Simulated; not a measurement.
# Pd2Co2O4, PBE +U: a self-consistent calculation at fixed positions

Program: an electronic-structure code (development build), plane waves with its own PAW datasets. The cell matches entry 4515175 of the Crystallography Open Database, at 1.012 times its volume per atom.

## Input

Lengths are in Å, energies in eV and positions fractional. Keys for the starting density, mixing and convergence are left out.

```yaml
crystal:
  lattice:
    - [1.42800396, -0.82445771, 11.96612102]
    - [-1.42800396, 0.82445771, 5.98306051]
    - [1.42800396, 2.47337312, 0.0]
  atoms:
    - { symbol: Pd, position: [0.0, 0.0, 0.0] }
    - { symbol: Pd, position: [0.5, 0.0, 0.5] }
    - { symbol: Co, position: [0.0, 0.5, 0.5] }
    - { symbol: Co, position: [0.5, 0.5, 0.0] }
    - { symbol: O, position: [0.11215, 0.11215, 0.0] }
    - { symbol: O, position: [0.61215, 0.11215, 0.5] }
    - { symbol: O, position: [0.38785, 0.88785, 0.5] }
    - { symbol: O, position: [0.88785, 0.88785, 0.0] }
kpoints:
  mp_grid: { grid: [4, 7, 6], shift: [0.0, 0.5, 0.5] }
magnetization:
  spin_polarized: true
scf:
  occupations: { method: fermi_dirac }
hamiltonian:
  pseudopotentials: { kind: paw }
  xc: pbe
  hubbard:
    projectors: all-electron-ortho-atomic
    sites: [{ species: Co, l: d, u_eff: 3.49 }]
basis:
  ecutwfc: 420
```

## Result

- Free energy: -26460.8499 eV per cell, -3307.6062 eV per atom (its zero depends on the PAW datasets)
- Energy extrapolated to zero smearing: -26460.8139 eV per cell
- Valence electrons: 94
- k-points at the start of the run: 45
- Spin: collinear, with every site's spin moment under 0.01 μB

Electrons near each atom are the smooth valence density's integral over a sphere (radii in Å: Pd 1.40, Co 1.39, O 0.95). The spheres may overlap, only waves up to 11 Å⁻¹ are summed, and the values aren't ionic charges.

| Atom | Electrons |
|---|---|
| Pd 1 | 17.36 |
| Pd 2 | 17.36 |
| Co 3 | 17.81 |
| Co 4 | 17.81 |
| O 5 | 5.72 |
| O 6 | 5.72 |
| O 7 | 5.72 |
| O 8 | 5.72 |

Long-wave Fourier components of the smooth valence density, as its integral over the cell times exp(-iG·r), in electrons:

| h k l | d, Å | Re | Im |
|---|---|---|---|
| 2 1 0 | 5.983 | -10.6 | 0.00 |
| 4 2 0 | 2.991 | 40.0 | 0.00 |
| 0 1 0 | 2.450 | 8.27 | 0.00 |
| 1 0 -1 | 2.450 | 8.29 | 0.00 |
| 1 0 1 | 2.450 | 8.29 | 0.00 |
| 2 0 0 | 2.385 | 42.7 | 0.00 |
| 1 1 -1 | 2.385 | 42.7 | 0.00 |
| 1 1 1 | 2.385 | 42.7 | 0.00 |
| 2 2 0 | 2.166 | 24.4 | 0.00 |
| 3 1 -1 | 2.166 | 24.4 | 0.00 |
| 3 1 1 | 2.166 | 24.4 | 0.00 |
| 4 1 0 | 2.037 | -15.5 | 0.00 |
| 3 2 -1 | 2.037 | -15.5 | 0.00 |
| 3 2 1 | 2.037 | -15.5 | 0.00 |

This state isn't known to be the ground state.
